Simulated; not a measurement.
# V2Na2F4O4, a composed functional: a self-consistent calculation at fixed positions

Program: an electronic-structure code (development build), plane waves with its own PAW datasets. The cell is strained, with displaced atoms. It was generated, and needn't be a real material.

## Input

Lengths are in Å, energies in eV and positions fractional. Keys for the starting density, mixing and convergence are left out.

```yaml
crystal:
  lattice:
    - [6.48962949, -0.05556914, -0.00616646]
    - [-0.0316279, 3.70100652, -0.00492811]
    - [-2.55876244, 0.01268312, 6.88211021]
  atoms:
    - { symbol: V, position: [0.36106155, 0.25303202, 0.28115947] }
    - { symbol: V, position: [0.63654059, 0.75248069, 0.7158033] }
    - { symbol: Na, position: [0.13384088, 0.24715182, 0.70740036] }
    - { symbol: Na, position: [0.86587626, 0.74662476, 0.29030803] }
    - { symbol: F, position: [0.12354489, 0.25170258, 0.38691012] }
    - { symbol: F, position: [0.87831345, 0.7520349, 0.61688839] }
    - { symbol: F, position: [0.64080442, 0.24519079, 0.26064893] }
    - { symbol: F, position: [0.36202506, 0.75351677, 0.74479405] }
    - { symbol: O, position: [0.59099381, 0.25580552, 0.64132379] }
    - { symbol: O, position: [0.40751455, 0.75179093, 0.35713216] }
    - { symbol: O, position: [0.21136978, 0.24626959, 0.05784956] }
    - { symbol: O, position: [0.78728204, 0.74891146, 0.94443163] }
kpoints:
  mp_grid: { grid: [3, 5, 3], shift: [0.0, 0.5, 0.0] }
magnetization:
  spin_polarized: false
scf:
  occupations: { method: fermi_dirac, width: 0.1028 }
  lower_state_search: "off"
hamiltonian:
  pseudopotentials: { kind: paw }
  xc: { exchange: pbe, correlation: pbe }
basis:
  ecutwfc: 420
```

## Result

- Free energy: -14310.8499 eV per cell, -1192.5708 eV per atom (its zero depends on the PAW datasets)
- Energy extrapolated to zero smearing: -14310.8497 eV per cell
- Valence electrons: 96
- k-points at the start of the run: 23
- Spin: not polarised

Electrons near each atom are the smooth valence density's integral over a sphere (radii in Å: V 1.40, Na 1.40, F 0.96, O 0.95). The spheres may overlap, only waves up to 11 Å⁻¹ are summed, and the values aren't ionic charges.

| Atom | Electrons |
|---|---|
| V 1 | 13.92 |
| V 2 | 13.80 |
| Na 3 | 8.30 |
| Na 4 | 8.30 |
| F 5 | 6.71 |
| F 6 | 6.71 |
| F 7 | 6.71 |
| F 8 | 6.71 |
| O 9 | 5.64 |
| O 10 | 5.64 |
| O 11 | 5.69 |
| O 12 | 5.65 |

Long-wave Fourier components of the smooth valence density, as its integral over the cell times exp(-iG·r), in electrons:

| h k l | d, Å | Re | Im |
|---|---|---|---|
| 0 0 1 | 6.880 | -16.2 | -0.05 |
| 1 0 0 | 6.080 | -9.51 | -0.10 |
| 1 0 -1 | 5.637 | 11.1 | 0.04 |
| 1 0 1 | 3.926 | -6.30 | -0.14 |
| 0 1 0 | 3.701 | 0.22 | 0.01 |
| 1 0 -2 | 3.577 | 8.21 | 0.24 |
| 0 0 2 | 3.440 | -33.3 | -0.24 |
| 0 1 -1 | 3.263 | 18.5 | -0.08 |
| 0 1 1 | 3.255 | -18.2 | 0.65 |
| 2 0 -1 | 3.229 | -25.3 | -0.16 |
| 1 -1 0 | 3.185 | 26.0 | 0.04 |
| 1 1 0 | 3.138 | -25.9 | -0.25 |
| 1 -1 -1 | 3.113 | 14.8 | -0.31 |
| 1 1 -1 | 3.075 | -15.3 | -0.35 |

This state isn't known to be the ground state.
